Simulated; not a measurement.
# Zn2CoS2, revPBE0: a self-consistent calculation at fixed positions

Program: an electronic-structure code (development build), plane waves with its own PAW datasets. The cell is a known structure type with other elements put in, then strained and with its atoms displaced. It was generated, and needn't be a real material.

## Input

Lengths are in Å, energies in eV and positions fractional. Keys for the starting density, mixing and convergence are left out.

```yaml
crystal:
  lattice:
    - [0.008115, 0.000655, 2.973276]
    - [3.887915, -2.942256, 1.496582]
    - [3.86839, 2.927156, -1.475402]
  atoms:
    - { symbol: Zn, position: [0.533659, 0.673582, 0.672642], spin: 0.0 }
    - { symbol: Zn, position: [0.49143, 0.31123, 0.316173], spin: 0.0 }
    - { symbol: Co, position: [8.9e-05, 0.999778, 0.98256], spin: 3.0 }
    - { symbol: S, position: [0.711304, 0.77835, 0.213033], spin: 0.0 }
    - { symbol: S, position: [0.30989, 0.193114, 0.786462], spin: 0.0 }
kpoints:
  mp_grid: { grid: [4, 2, 2], shift: [0, 0, 0] }
magnetization:
  spin_polarized: true
scf:
  occupations: { method: gaussian, width: 0.0112 }
hamiltonian:
  pseudopotentials: { kind: paw }
  xc: revpbe0
basis:
  ecutwfc: 420
```

## Result

The hybrid ran on the mesh above. Its free energy and density were then corrected to a 7×4×4 mesh, by adding the change that a revPBE run showed between the two meshes.

- Free energy: -13576.9641 eV per cell, -2715.3928 eV per atom (its zero depends on the PAW datasets)
- Valence electrons: 53
- k-points at the start of the run: 12
- Spin: collinear
- Total spin moment of the cell: about 0.4 μB

Electrons near each atom are the smooth valence density's integral over a sphere (radii in Å: Zn 1.40, Co 1.39, S 1.32). The spheres may overlap, only waves up to 11 Å⁻¹ are summed, and the values aren't ionic charges. The spin moments are the program's own, from other spheres that don't overlap.

| Atom | Electrons | Spin moment, μB |
|---|---|---|
| Zn 1 | 11.07 | -0.01 |
| Zn 2 | 11.07 | -0.01 |
| Co 3 | 18.89 | -0.09 |
| S 4 | 6.05 | 0.00 |
| S 5 | 6.44 | 0.00 |

Long-wave Fourier components of the smooth valence density, as its integral over the cell times exp(-iG·r), in electrons:

| h k l | d, Å | Re | Im |
|---|---|---|---|
| 0 1 0 | 4.689 | 8.70 | -0.18 |
| 0 0 1 | 4.672 | 7.96 | 1.32 |
| 0 1 1 | 3.878 | 9.36 | 1.24 |
| 0 1 -1 | 2.935 | 24.7 | -1.56 |
| 1 1 0 | 2.781 | 12.4 | -0.25 |
| 1 0 -1 | 2.771 | 16.4 | -2.05 |
| 1 0 0 | 2.653 | -4.72 | 1.30 |
| 1 1 -1 | 2.652 | -4.28 | -0.29 |
| 0 2 1 | 2.369 | 25.8 | 3.22 |
| 0 1 2 | 2.363 | 25.4 | 4.14 |
| 0 2 0 | 2.345 | -0.97 | -1.35 |
| 0 0 2 | 2.336 | -0.97 | 1.76 |
| 1 2 0 | 2.196 | 20.2 | 0.13 |
| 1 1 1 | 2.193 | 19.8 | 1.18 |

This state isn't known to be the ground state. A hybrid can settle in a wrong state on a partly filled d or f shell, so these values are doubtful.
